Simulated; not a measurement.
# CNi2B2Tb, PBE +U: a self-consistent calculation at fixed positions

Program: an electronic-structure code (development build), plane waves with its own PAW datasets. The cell is a crystal's, with a point defect. It was generated, and needn't be a real material.

## Input

Lengths are in Å, energies in eV and positions fractional. Keys for the starting density, mixing and convergence are left out.

```yaml
crystal:
  lattice:
    - [0.042792, 3.594175, -0.031148]
    - [3.610598, 0.042792, -0.023014]
    - [1.860586, 1.864353, -5.123974]
  atoms:
    - { symbol: C, position: [0.995557, 0.965229, 0.049738] }
    - { symbol: Ni, position: [0.123824, 0.123494, 0.736908], spin: 2.0 }
    - { symbol: B, position: [0.857539, 0.83549, 0.318663] }
    - { symbol: Tb, position: [0.51153, 0.476516, 0.996175], spin: 6.0 }
    - { symbol: B, position: [0.700833, 0.241068, 0.515252] }
    - { symbol: Ni, position: [0.283945, 0.736161, 0.505125], spin: 2.0 }
kpoints:
  mp_grid: { grid: [5, 5, 4], shift: [0.5, 0.0, 0.0] }
magnetization:
  spin_polarized: true
scf:
  occupations: { method: fermi_dirac }
hamiltonian:
  pseudopotentials: { kind: paw }
  xc: pbe
  hubbard:
    projectors: all-electron-ortho-atomic
    sites:
      - { species: Ni, l: d, u_eff: 2.06 }
      - { species: Tb, l: f, u_eff: 2.86 }
total_charge: 1
basis:
  ecutwfc: 420
```

## Result

- Free energy: -22197.8042 eV per cell, -3699.6340 eV per atom (its zero depends on the PAW datasets)
- Energy extrapolated to zero smearing: -22197.7644 eV per cell
- Valence electrons: 64
- k-points at the start of the run: 51
- Spin: collinear
- Total spin moment of the cell: about 6.0 μB

Electrons near each atom are the smooth valence density's integral over a sphere (radii in Å: C 1.06, Ni 1.38, B 1.15, Tb 1.40). The spheres may overlap, only waves up to 11 Å⁻¹ are summed, and the values aren't ionic charges. The spin moments are the program's own, from other spheres that don't overlap.

| Atom | Electrons | Spin moment, μB |
|---|---|---|
| C 1 | 4.47 | -0.01 |
| Ni 2 | 18.97 | 0.01 |
| B 3 | 3.51 | 0.00 |
| Tb 4 | 16.66 | 5.94 |
| B 5 | 2.54 | -0.01 |
| Ni 6 | 18.13 | -0.01 |

Long-wave Fourier components of the smooth valence density, as its integral over the cell times exp(-iG·r), in electrons:

| h k l | d, Å | Re | Im |
|---|---|---|---|
| 0 0 1 | 5.096 | -2.04 | 14.2 |
| 0 1 1 | 3.416 | 1.30 | -5.53 |
| 1 0 1 | 3.407 | 3.85 | 21.9 |
| 0 1 0 | 3.389 | 0.17 | 2.86 |
| 1 0 0 | 3.370 | -2.10 | -20.4 |
| 1 1 1 | 2.577 | 12.2 | 3.75 |
| 0 0 2 | 2.548 | 11.9 | -2.90 |
| 1 -1 0 | 2.517 | 12.1 | 0.77 |
| 1 0 2 | 2.490 | -22.6 | -4.74 |
| 0 1 2 | 2.490 | -19.2 | 15.6 |
| 0 1 -1 | 2.458 | -16.8 | -19.3 |
| 1 0 -1 | 2.447 | -15.3 | 5.08 |
| 1 1 2 | 2.320 | 20.3 | 9.08 |
| 1 1 0 | 2.280 | 22.5 | -10.9 |

This state isn't known to be the ground state. An open f shell has many self-consistent states, and a run often ends in a higher one.
